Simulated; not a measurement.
# CHf, a composed functional: a self-consistent calculation at fixed positions

Program: an electronic-structure code (development build), plane waves with its own PAW datasets. The cell matches entry 9008641 of the Crystallography Open Database, at 1.154 times its volume per atom.

## Input

Lengths are in Å, energies in eV and positions fractional. Keys for the starting density, mixing and convergence are left out.

```yaml
crystal:
  lattice:
    - [0.0, 2.337907, 2.337907]
    - [2.337907, 0.0, 2.337907]
    - [2.337907, 2.337907, 0.0]
  atoms:
    - { symbol: C, position: [0.0, 0.0, 0.0] }
    - { symbol: Hf, position: [0.5, 0.5, 0.5] }
kpoints:
  mp_grid: { grid: [7, 7, 7], shift: [0.0, 0.0, 0.0] }
magnetization:
  spin_polarized: false
scf:
  occupations: { method: fermi_dirac }
  lower_state_search: "off"
hamiltonian:
  pseudopotentials: { kind: paw }
  xc:
    exchange: { pbe: { weight: 1.0, kappa: 0.735, mu: 0.1046 } }
    correlation: lyp
basis:
  ecutwfc: 420
```

## Result

- Free energy: -15790.1505 eV per cell, -7895.0752 eV per atom (its zero depends on the PAW datasets)
- Energy extrapolated to zero smearing: -15790.1448 eV per cell
- Valence electrons: 30
- k-points at the start of the run: 20
- Spin: not polarised

Electrons near each atom are the smooth valence density's integral over a sphere (radii in Å: C 1.06, Hf 1.40). The spheres may overlap, only waves up to 11 Å⁻¹ are summed, and the values aren't ionic charges.

| Atom | Electrons |
|---|---|
| C 1 | 3.87 |
| Hf 2 | 24.24 |

Long-wave Fourier components of the smooth valence density, as its integral over the cell times exp(-iG·r), in electrons:

| h k l | d, Å | Re | Im |
|---|---|---|---|
| 0 0 1 | 2.700 | -14.0 | 0.00 |
| 0 1 0 | 2.700 | -14.0 | 0.00 |
| 1 0 0 | 2.700 | -14.0 | 0.00 |
| 1 1 1 | 2.700 | -14.0 | 0.00 |
| 0 1 1 | 2.338 | 16.0 | 0.00 |
| 1 0 1 | 2.338 | 16.0 | 0.00 |
| 1 1 0 | 2.338 | 16.0 | 0.00 |
| 0 1 -1 | 1.653 | 9.94 | 0.00 |
| 1 0 -1 | 1.653 | 9.94 | 0.00 |
| 1 1 2 | 1.653 | 9.94 | 0.00 |
| 1 2 1 | 1.653 | 9.94 | 0.00 |
| 1 -1 0 | 1.653 | 9.94 | 0.00 |
| 2 1 1 | 1.653 | 9.94 | 0.00 |
| 0 1 2 | 1.410 | -6.58 | 0.00 |

This state isn't known to be the ground state.
